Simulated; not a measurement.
# GaSe8V4, r2SCAN: a self-consistent calculation at fixed positions

Program: an electronic-structure code (development build), plane waves with its own PAW datasets. The cell is a crystal's, with a point defect. It was generated, and needn't be a real material.

## Input

Lengths are in Å, energies in eV and positions fractional. Keys for the starting density, mixing and convergence are left out.

```yaml
crystal:
  lattice:
    - [3.601324, 6.251699, -0.043635]
    - [-3.586835, 6.243333, -0.038182]
    - [-0.009316, -4.203876, 5.936484]
  atoms:
    - { symbol: Ga, position: [0.013932, 0.99724, 0.001561] }
    - { symbol: Se, position: [0.423154, 0.382352, 0.597247] }
    - { symbol: V, position: [0.807543, 0.407555, 0.603693] }
    - { symbol: V, position: [0.417267, 0.802033, 0.608123] }
    - { symbol: Se, position: [0.156931, 0.12754, 0.428149] }
    - { symbol: Se, position: [0.145566, 0.120585, 0.846823] }
    - { symbol: Se, position: [0.591168, 0.132175, 0.85617] }
    - { symbol: Se, position: [0.137154, 0.589555, 0.855228] }
    - { symbol: V, position: [0.403494, 0.400322, 0.185536] }
    - { symbol: Se, position: [0.620795, 0.606738, 0.355681] }
    - { symbol: Se, position: [0.11143, 0.64939, 0.382371] }
    - { symbol: V, position: [0.62485, 0.128596, 0.378011] }
    - { symbol: Se, position: [0.635374, 0.63868, 0.900797] }
kpoints:
  mp_grid: { grid: [3, 3, 3], shift: [0.0, 0.0, 0.5] }
magnetization:
  spin_polarized: false
scf:
  occupations: { method: fermi_dirac }
  lower_state_search: "off"
hamiltonian:
  pseudopotentials: { kind: paw }
  xc: r2scan
basis:
  ecutwfc: 500
```

## Result

- Free energy: -59286.3770 eV per cell, -4560.4905 eV per atom (its zero depends on the PAW datasets)
- Energy extrapolated to zero smearing: -59286.2237 eV per cell
- Valence electrons: 193
- k-points at the start of the run: 14
- Spin: not polarised

Electrons near each atom are the smooth valence density's integral over a sphere (radii in Å: Ga 1.40, Se 1.40, V 1.40). The spheres may overlap, only waves up to 11 Å⁻¹ are summed, and the values aren't ionic charges.

| Atom | Electrons |
|---|---|
| Ga 1 | 12.11 |
| Se 2 | 15.38 |
| V 3 | 12.41 |
| V 4 | 12.45 |
| Se 5 | 15.08 |
| Se 6 | 15.10 |
| Se 7 | 15.11 |
| Se 8 | 15.14 |
| V 9 | 12.47 |
| Se 10 | 15.49 |
| Se 11 | 15.13 |
| V 12 | 12.38 |
| Se 13 | 15.20 |

Long-wave Fourier components of the smooth valence density, as the integral over the cell of the density times exp(-iG·r), in electrons:

| h k l | d, Å | Re | Im |
|---|---|---|---|
| 1 1 -1 | 5.916 | -13.2 | 15.4 |
| 0 0 1 | 5.909 | -16.5 | 19.2 |
| 1 0 0 | 5.869 | -19.1 | -16.1 |
| 0 1 0 | 5.863 | -17.3 | -11.4 |
| 1 0 -1 | 5.120 | 12.5 | 3.71 |
| 0 1 -1 | 5.106 | 11.6 | -0.20 |
| 1 1 0 | 5.075 | 16.4 | -1.57 |
| 1 1 -2 | 3.637 | 10.7 | 0.24 |
| 2 1 -1 | 3.607 | 10.5 | -2.25 |
| 0 1 1 | 3.601 | 18.7 | 8.24 |
| 1 2 -1 | 3.600 | 13.4 | -3.75 |
| 1 0 1 | 3.599 | 14.9 | 3.28 |
| 1 -1 0 | 3.594 | 19.6 | -11.4 |
| 2 1 -2 | 3.095 | 24.1 | 5.24 |

This state isn't known to be the ground state.
